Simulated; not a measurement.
# IrCs2F6, r2SCAN: a self-consistent calculation at fixed positions

Program: an electronic-structure code (development build), plane waves with its own PAW datasets. The cell is strained, with displaced atoms. It was generated, and needn't be a real material.

## Input

Lengths are in Å, energies in eV and positions fractional. Keys for the starting density, mixing and convergence are left out.

```yaml
crystal:
  lattice:
    - [6.076732, -0.105791, 0.049855]
    - [-3.129984, 5.340985, 0.021724]
    - [0.040002, 0.043221, 4.910859]
  atoms:
    - { symbol: Ir, position: [0.989026, 0.983942, 0.499639] }
    - { symbol: Cs, position: [0.666258, 0.340499, 0.204865] }
    - { symbol: Cs, position: [0.316195, 0.665942, 0.791067] }
    - { symbol: F, position: [0.144666, 0.287835, 0.277195] }
    - { symbol: F, position: [0.671237, 0.839286, 0.296787] }
    - { symbol: F, position: [0.184176, 0.882773, 0.26147] }
    - { symbol: F, position: [0.300149, 0.15365, 0.696088] }
    - { symbol: F, position: [0.841943, 0.708256, 0.712396] }
    - { symbol: F, position: [0.837714, 0.136991, 0.709931] }
kpoints:
  mp_grid: { grid: [4, 4, 4], shift: [0.5, 0.0, 0.0] }
magnetization:
  spin_polarized: false
scf:
  occupations: { method: fermi_dirac }
  lower_state_search: "off"
hamiltonian:
  pseudopotentials: { kind: paw }
  xc: r2scan
basis:
  ecutwfc: 500
```

## Result

- Free energy: -28182.9194 eV per cell, -3131.4355 eV per atom (its zero depends on the PAW datasets)
- Energy extrapolated to zero smearing: -28182.7984 eV per cell
- Valence electrons: 77
- k-points at the start of the run: 32
- Spin: not polarised

Electrons near each atom are the smooth valence density's integral over a sphere (radii in Å: Ir 1.40, Cs 1.40, F 0.96). The spheres may overlap, only waves up to 11 Å⁻¹ are summed, and the values aren't ionic charges.

| Atom | Electrons |
|---|---|
| Ir 1 | 16.94 |
| Cs 2 | 6.70 |
| Cs 3 | 6.70 |
| F 4 | 6.76 |
| F 5 | 6.75 |
| F 6 | 6.74 |
| F 7 | 6.77 |
| F 8 | 6.85 |
| F 9 | 6.76 |

Long-wave Fourier components of the smooth valence density, as the integral over the cell of the density times exp(-iG·r), in electrons:

| h k l | d, Å | Re | Im |
|---|---|---|---|
| 1 -1 0 | 5.347 | 19.0 | -0.11 |
| 0 1 0 | 5.285 | 20.5 | 1.03 |
| 1 0 0 | 5.188 | 16.7 | 0.03 |
| 0 0 1 | 4.910 | -18.9 | -0.44 |
| 0 1 1 | 3.630 | -15.3 | -1.05 |
| 1 -1 1 | 3.627 | -15.0 | -0.15 |
| 1 0 1 | 3.608 | -15.5 | -0.13 |
| 1 -1 -1 | 3.606 | -15.8 | -0.87 |
| 0 1 -1 | 3.565 | -14.8 | -0.07 |
| 1 0 -1 | 3.526 | -10.3 | -3.05 |
| 1 -2 0 | 3.095 | 7.30 | -0.94 |
| 2 -1 0 | 3.037 | 5.21 | 1.05 |
| 1 1 0 | 3.002 | 5.01 | -1.29 |
| 2 -2 0 | 2.674 | -7.41 | -1.40 |

This state isn't known to be the ground state.
